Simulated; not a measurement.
# Dy3In3Yb3, r2SCAN: a self-consistent calculation at fixed positions

Program: an electronic-structure code (development build), plane waves with its own PAW datasets. The cell is a known structure type with other elements put in, then strained and with its atoms displaced. It was generated, and needn't be a real material.

## Input

Lengths are in Å, energies in eV and positions fractional. Keys for the starting density, mixing and convergence are left out.

```yaml
crystal:
  lattice:
    - [3.947139, 6.864713, 0.019126]
    - [-3.966898, 6.876121, 0.012175]
    - [0.003529, 0.009175, 4.004932]
  atoms:
    - { symbol: Dy, position: [0.584176, 0.418416, 0.514731] }
    - { symbol: Dy, position: [0.427553, 0.982022, 0.507808] }
    - { symbol: Dy, position: [0.9878, 0.607553, 0.506342] }
    - { symbol: In, position: [0.268413, 0.757776, 0.995405] }
    - { symbol: In, position: [0.764398, 0.998439, 0.980966] }
    - { symbol: In, position: [0.005791, 0.248662, 0.996761] }
    - { symbol: Yb, position: [0.002539, 0.98935, 0.520131] }
    - { symbol: Yb, position: [0.333369, 0.32381, 0.000472] }
    - { symbol: Yb, position: [0.669785, 0.652284, 0.01017] }
kpoints:
  mp_grid: { grid: [3, 3, 5], shift: [0.0, 0.5, 0.0] }
magnetization:
  spin_polarized: false
scf:
  occupations: { method: fermi_dirac }
  lower_state_search: standard
hamiltonian:
  pseudopotentials: { kind: paw }
  xc: r2scan
basis:
  ecutwfc: 500
```

## Result

- Free energy: -90092.9853 eV per cell, -10010.3317 eV per atom (its zero depends on the PAW datasets)
- Energy extrapolated to zero smearing: -90092.4128 eV per cell
- Valence electrons: 171
- k-points at the start of the run: 23
- Spin: not polarised

Electrons near each atom are the smooth valence density's integral over a sphere (radii in Å: Dy 1.40, In 1.40, Yb 1.40). The spheres may overlap, only waves up to 11 Å⁻¹ are summed, and the values aren't ionic charges.

| Atom | Electrons |
|---|---|
| Dy 1 | 17.94 |
| Dy 2 | 17.93 |
| Dy 3 | 17.92 |
| In 4 | 11.73 |
| In 5 | 11.73 |
| In 6 | 11.67 |
| Yb 7 | 22.42 |
| Yb 8 | 22.23 |
| Yb 9 | 22.34 |

Long-wave Fourier components of the smooth valence density, as its integral over the cell times exp(-iG·r), in electrons:

| h k l | d, Å | Re | Im |
|---|---|---|---|
| 1 1 0 | 6.870 | 0.22 | -2.08 |
| 0 1 0 | 6.866 | -0.18 | 4.36 |
| 1 0 0 | 6.849 | -2.12 | 2.04 |
| 0 0 1 | 4.005 | 2.25 | 5.48 |
| 1 2 0 | 3.969 | 29.1 | -4.47 |
| 2 1 0 | 3.959 | 26.2 | 13.9 |
| 1 -1 0 | 3.957 | 31.1 | -13.5 |
| 1 1 1 | 3.467 | -18.7 | -0.28 |
| 1 0 1 | 3.463 | -16.3 | 0.04 |
| 0 1 1 | 3.461 | -16.8 | -2.87 |
| 0 1 -1 | 3.458 | -18.5 | -9.04 |
| 1 1 -1 | 3.453 | -15.0 | -6.98 |
| 1 0 -1 | 3.451 | -15.9 | -3.75 |
| 2 2 0 | 3.435 | 15.5 | -2.19 |

This state isn't known to be the ground state.
